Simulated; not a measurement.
# Se2O8H4, r2SCAN: a self-consistent calculation at fixed positions

Program: an electronic-structure code (development build), plane waves with its own PAW datasets. The cell is a known structure type with other elements put in, at an estimated volume. It was generated, and needn't be a real material.

## Input

Lengths are in Å, energies in eV and positions fractional. Keys for the starting density, mixing and convergence are left out.

```yaml
crystal:
  lattice:
    - [0.0, 4.8791, 0.0]
    - [4.249992, -2.43955, 0.0]
    - [-1.005172, 2.43955, -8.28406]
  atoms:
    - { symbol: Se, position: [0.0745, 0.75, 0.75] }
    - { symbol: Se, position: [0.9255, 0.25, 0.25] }
    - { symbol: O, position: [0.75852, 0.50352, 0.82208] }
    - { symbol: O, position: [0.07708, 0.99648, 0.67792] }
    - { symbol: O, position: [0.24148, 0.49648, 0.17792] }
    - { symbol: O, position: [0.92292, 0.00352, 0.32208] }
    - { symbol: O, position: [0.2825, 0.9076, 0.8892] }
    - { symbol: O, position: [0.2641, 0.5924, 0.6108] }
    - { symbol: O, position: [0.7175, 0.0924, 0.1108] }
    - { symbol: O, position: [0.7359, 0.4076, 0.3892] }
    - { symbol: H, position: [0.478419, 0.114689, 0.863773] }
    - { symbol: H, position: [0.227503, 0.385311, 0.636227] }
    - { symbol: H, position: [0.521581, 0.885311, 0.136227] }
    - { symbol: H, position: [0.772497, 0.614689, 0.363773] }
kpoints:
  mp_grid: { grid: [4, 4, 2], shift: [0.0, 0.0, 0.0] }
magnetization:
  spin_polarized: false
scf:
  occupations: { method: cold, width: 0.0197 }
  lower_state_search: "off"
hamiltonian:
  pseudopotentials: { kind: paw }
  xc: r2scan
basis:
  ecutwfc: 500
```

## Result

- Free energy: -15555.2444 eV per cell, -1111.0889 eV per atom (its zero depends on the PAW datasets)
- Energy extrapolated to zero smearing: -15555.2444 eV per cell
- Valence electrons: 84
- k-points at the start of the run: 20
- Spin: not polarised

Electrons near each atom are the smooth valence density's integral over a sphere (radii in Å: Se 1.40, O 0.95, H 0.66). The spheres may overlap, only waves up to 11 Å⁻¹ are summed, and the values aren't ionic charges.

| Atom | Electrons |
|---|---|
| Se 1 | 20.31 |
| Se 2 | 20.31 |
| O 3 | 6.08 |
| O 4 | 6.08 |
| O 5 | 6.08 |
| O 6 | 6.08 |
| O 7 | 6.06 |
| O 8 | 6.06 |
| O 9 | 6.06 |
| O 10 | 6.06 |
| H 11 | 0.92 |
| H 12 | 0.92 |
| H 13 | 0.92 |
| H 14 | 0.92 |

Long-wave Fourier components of the smooth valence density, as its integral over the cell times exp(-iG·r), in electrons:

| h k l | d, Å | Re | Im |
|---|---|---|---|
| 1 0 0 | 4.153 | 27.7 | 0.00 |
| 1 -1 1 | 4.153 | 27.7 | 0.00 |
| 0 0 2 | 4.142 | -34.1 | 0.00 |
| 1 0 1 | 4.035 | 14.4 | 0.00 |
| 1 -1 0 | 4.035 | -14.4 | 0.00 |
| 0 1 -1 | 3.957 | 35.8 | 0.00 |
| 0 1 1 | 3.589 | -24.4 | 0.00 |
| 1 0 -1 | 3.457 | -23.8 | 0.00 |
| 1 -1 2 | 3.457 | 23.8 | 0.00 |
| 1 0 2 | 3.261 | -37.4 | 0.00 |
| 1 -1 -1 | 3.261 | -37.4 | 0.00 |
| 1 0 -2 | 2.687 | -12.2 | 0.00 |
| 1 -1 3 | 2.687 | -12.2 | 0.00 |
| 1 0 3 | 2.534 | 14.2 | 0.00 |

This state isn't known to be the ground state.
